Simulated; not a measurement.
# Ge4Ir4Lu4, a composed functional: a self-consistent calculation at fixed positions

Program: an electronic-structure code (development build), plane waves with its own PAW datasets. The cell is a known structure type with other elements put in, then strained and with its atoms displaced. It was generated, and needn't be a real material.

## Input

Lengths are in Å, energies in eV and positions fractional. Keys for the starting density, mixing and convergence are left out.

```yaml
crystal:
  lattice:
    - [6.747467, -0.003923, 0.000445]
    - [-0.002455, 4.231285, -0.005077]
    - [0.000495, -0.009024, 7.56351]
  atoms:
    - { symbol: Ge, position: [0.785089, 0.247995, 0.609839] }
    - { symbol: Ge, position: [0.714525, 0.757431, 0.107158] }
    - { symbol: Ge, position: [0.287834, 0.245253, 0.891429] }
    - { symbol: Ge, position: [0.212119, 0.747586, 0.394461] }
    - { symbol: Ir, position: [0.16232, 0.24431, 0.559703] }
    - { symbol: Ir, position: [0.34556, 0.749761, 0.059185] }
    - { symbol: Ir, position: [0.656962, 0.248803, 0.934207] }
    - { symbol: Ir, position: [0.847632, 0.743511, 0.432085] }
    - { symbol: Lu, position: [0.50039, 0.247988, 0.306564] }
    - { symbol: Lu, position: [0.991827, 0.752272, 0.793976] }
    - { symbol: Lu, position: [0.001084, 0.244294, 0.197339] }
    - { symbol: Lu, position: [0.487956, 0.759456, 0.70392] }
kpoints:
  mp_grid: { grid: [3, 4, 3], shift: [0.5, 0.0, 0.0] }
magnetization:
  spin_polarized: false
scf:
  occupations: { method: fermi_dirac }
  lower_state_search: "off"
hamiltonian:
  pseudopotentials: { kind: paw }
  xc: { exchange: rpw86, correlation: lyp }
basis:
  ecutwfc: 420
```

## Result

- Free energy: -124472.3508 eV per cell, -10372.6959 eV per atom (its zero depends on the PAW datasets)
- Energy extrapolated to zero smearing: -124472.2785 eV per cell
- Valence electrons: 224
- k-points at the start of the run: 19
- Spin: not polarised

Electrons near each atom are the smooth valence density's integral over a sphere (radii in Å: Ge 1.40, Ir 1.40, Lu 1.40). The spheres may overlap, only waves up to 11 Å⁻¹ are summed, and the values aren't ionic charges.

| Atom | Electrons |
|---|---|
| Ge 1 | 13.36 |
| Ge 2 | 13.40 |
| Ge 3 | 13.42 |
| Ge 4 | 13.45 |
| Ir 5 | 16.19 |
| Ir 6 | 16.17 |
| Ir 7 | 16.18 |
| Ir 8 | 16.18 |
| Lu 9 | 22.97 |
| Lu 10 | 22.99 |
| Lu 11 | 22.99 |
| Lu 12 | 23.01 |

Long-wave Fourier components of the smooth valence density, as its integral over the cell times exp(-iG·r), in electrons:

| h k l | d, Å | Re | Im |
|---|---|---|---|
| 0 0 1 | 7.564 | -0.74 | 1.08 |
| 1 0 0 | 6.747 | -0.26 | -0.95 |
| 1 0 1 | 5.035 | -10.1 | 0.40 |
| 1 0 -1 | 5.035 | -11.4 | 2.71 |
| 0 1 0 | 4.231 | 3.33 | -0.03 |
| 0 0 2 | 3.782 | -19.4 | 1.81 |
| 0 1 -1 | 3.696 | 27.9 | -0.43 |
| 0 1 1 | 3.689 | -26.6 | 1.49 |
| 1 -1 0 | 3.587 | -0.99 | -1.13 |
| 1 1 0 | 3.583 | -0.42 | 0.59 |
| 2 0 0 | 3.374 | 18.6 | 4.99 |
| 1 0 2 | 3.299 | 10.6 | -4.32 |
| 1 0 -2 | 3.299 | -12.9 | 1.67 |
| 1 -1 1 | 3.243 | -0.34 | 1.16 |

This state isn't known to be the ground state.
